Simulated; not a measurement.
# Y3Ge2NiAl3, PBE: a self-consistent calculation at fixed positions

Program: an electronic-structure code (development build), plane waves with its own PAW datasets. The cell is a known structure type with other elements put in, at an estimated volume. It was generated, and needn't be a real material.

## Input

Lengths are in Å, energies in eV and positions fractional. Keys for the starting density, mixing and convergence are left out.

```yaml
crystal:
  lattice:
    - [6.852493, 0.0, 0.0]
    - [-3.426246, 5.934433, 0.0]
    - [0.0, 0.0, 4.158008]
  atoms:
    - { symbol: "Y", position: [0.0, 0.40859, 0.5] }
    - { symbol: "Y", position: [0.40859, 0.0, 0.5] }
    - { symbol: "Y", position: [0.59141, 0.59141, 0.5] }
    - { symbol: Ge, position: [0.6667, 0.3333, 0.0] }
    - { symbol: Ge, position: [0.3333, 0.6667, 0.0] }
    - { symbol: Ni, position: [0.0, 0.0, 0.5] }
    - { symbol: Al, position: [0.7666, 0.0, 0.0] }
    - { symbol: Al, position: [0.2334, 0.2334, 0.0] }
    - { symbol: Al, position: [0.0, 0.7666, 0.0] }
kpoints:
  mp_grid: { grid: [3, 3, 4], shift: [0.0, 0.0, 0.5] }
magnetization:
  spin_polarized: false
scf:
  occupations: { method: cold, width: 0.0122 }
  lower_state_search: "off"
hamiltonian:
  pseudopotentials: { kind: paw }
  xc: pbe
basis:
  ecutwfc: 420
```

## Result

- Free energy: -27594.8702 eV per cell, -3066.0967 eV per atom (its zero depends on the PAW datasets)
- Energy extrapolated to zero smearing: -27594.8702 eV per cell
- Valence electrons: 88
- k-points at the start of the run: 8
- Spin: not polarised

Electrons near each atom are the smooth valence density's integral over a sphere (radii in Å: Y 1.40, Ge 1.40, Ni 1.38, Al 1.40). The spheres may overlap, only waves up to 11 Å⁻¹ are summed, and the values aren't ionic charges.

| Atom | Electrons |
|---|---|
| Y 1 | 8.99 |
| Y 2 | 8.99 |
| Y 3 | 8.98 |
| Ge 4 | 13.17 |
| Ge 5 | 13.17 |
| Ni 6 | 17.73 |
| Al 7 | 2.22 |
| Al 8 | 2.22 |
| Al 9 | 2.22 |

Long-wave Fourier components of the smooth valence density, as its integral over the cell times exp(-iG·r), in electrons:

| h k l | d, Å | Re | Im |
|---|---|---|---|
| 1 0 0 | 5.934 | 0.61 | 0.00 |
| 0 1 0 | 5.934 | 0.61 | 0.00 |
| 1 -1 0 | 5.934 | 0.60 | 0.00 |
| 0 0 1 | 4.158 | -10.5 | 0.00 |
| 1 1 0 | 3.426 | 27.1 | -10.7 |
| 1 -2 0 | 3.426 | 27.1 | -10.7 |
| 2 -1 0 | 3.426 | 27.1 | 10.7 |
| 0 1 1 | 3.405 | -19.8 | 0.00 |
| 0 1 -1 | 3.405 | -19.8 | 0.00 |
| 1 0 1 | 3.405 | -19.8 | 0.00 |
| 1 0 -1 | 3.405 | -19.8 | 0.00 |
| 1 -1 1 | 3.405 | -19.8 | 0.00 |
| 1 -1 -1 | 3.405 | -19.8 | 0.00 |
| 2 0 0 | 2.967 | 12.8 | 0.00 |

This state isn't known to be the ground state.
